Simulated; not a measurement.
# IrCe2In8, PBE: a self-consistent calculation at fixed positions

Program: an electronic-structure code (development build), plane waves with its own PAW datasets. The cell is a crystal's, with a point defect. It was generated, and needn't be a real material.

## Input

Lengths are in Å, energies in eV and positions fractional. Keys for the starting density, mixing and convergence are left out.

```yaml
crystal:
  lattice:
    - [4.710343, 0.020537, -0.029983]
    - [0.020537, 4.715829, 0.023806]
    - [-0.07828, 0.062152, 12.390416]
  atoms:
    - { symbol: Ir, position: [0.011414, 0.955013, 0.480839] }
    - { symbol: Ce, position: [0.025061, 0.017118, 0.793369] }
    - { symbol: In, position: [0.980269, 0.984681, 0.202519] }
    - { symbol: In, position: [0.484272, 0.991935, 0.999063] }
    - { symbol: In, position: [0.051127, 0.550891, 0.00863] }
    - { symbol: Ce, position: [0.976841, 0.52196, 0.622828] }
    - { symbol: In, position: [0.501751, 0.048635, 0.618094] }
    - { symbol: In, position: [0.981898, 0.49228, 0.388405] }
    - { symbol: In, position: [0.540568, 0.011581, 0.368992] }
    - { symbol: In, position: [0.541721, 0.56128, 0.786206] }
    - { symbol: In, position: [0.535174, 0.490402, 0.196461] }
kpoints:
  mp_grid: { grid: [4, 4, 2], shift: [0.0, 0.5, 0.0] }
magnetization:
  spin_polarized: false
scf:
  occupations: { method: fermi_dirac }
  lower_state_search: "off"
hamiltonian:
  pseudopotentials: { kind: paw }
  xc: pbe
basis:
  ecutwfc: 420
```

## Result

- Free energy: -69869.9719 eV per cell, -6351.8156 eV per atom (its zero depends on the PAW datasets)
- Energy extrapolated to zero smearing: -69869.7373 eV per cell
- Valence electrons: 145
- k-points at the start of the run: 16
- Spin: not polarised

Electrons near each atom are the smooth valence density's integral over a sphere (radii in Å: Ir 1.40, Ce 1.40, In 1.40). The spheres may overlap, only waves up to 11 Å⁻¹ are summed, and the values aren't ionic charges.

| Atom | Electrons |
|---|---|
| Ir 1 | 16.12 |
| Ce 2 | 9.43 |
| In 3 | 11.42 |
| In 4 | 11.39 |
| In 5 | 11.39 |
| Ce 6 | 9.61 |
| In 7 | 11.59 |
| In 8 | 11.67 |
| In 9 | 11.54 |
| In 10 | 11.59 |
| In 11 | 11.41 |

Long-wave Fourier components of the smooth valence density, as its integral over the cell times exp(-iG·r), in electrons:

| h k l | d, Å | Re | Im |
|---|---|---|---|
| 0 0 1 | 12.389 | -13.0 | -4.22 |
| 0 0 2 | 6.195 | 3.02 | 0.62 |
| 0 1 0 | 4.715 | 13.8 | 7.68 |
| 1 0 0 | 4.710 | 9.17 | 4.64 |
| 0 1 1 | 4.422 | -14.8 | 0.34 |
| 1 0 -1 | 4.421 | -16.3 | 0.24 |
| 0 1 -1 | 4.392 | -11.9 | 5.43 |
| 1 0 1 | 4.384 | -9.83 | -10.6 |
| 0 0 3 | 4.130 | 3.15 | -8.49 |
| 1 0 -2 | 3.772 | 15.7 | -12.7 |
| 0 1 2 | 3.771 | 9.64 | 5.26 |
| 0 1 -2 | 3.734 | 14.1 | 1.92 |
| 1 0 2 | 3.727 | 13.7 | -3.71 |
| 1 1 0 | 3.347 | -5.25 | 4.01 |

This state isn't known to be the ground state.
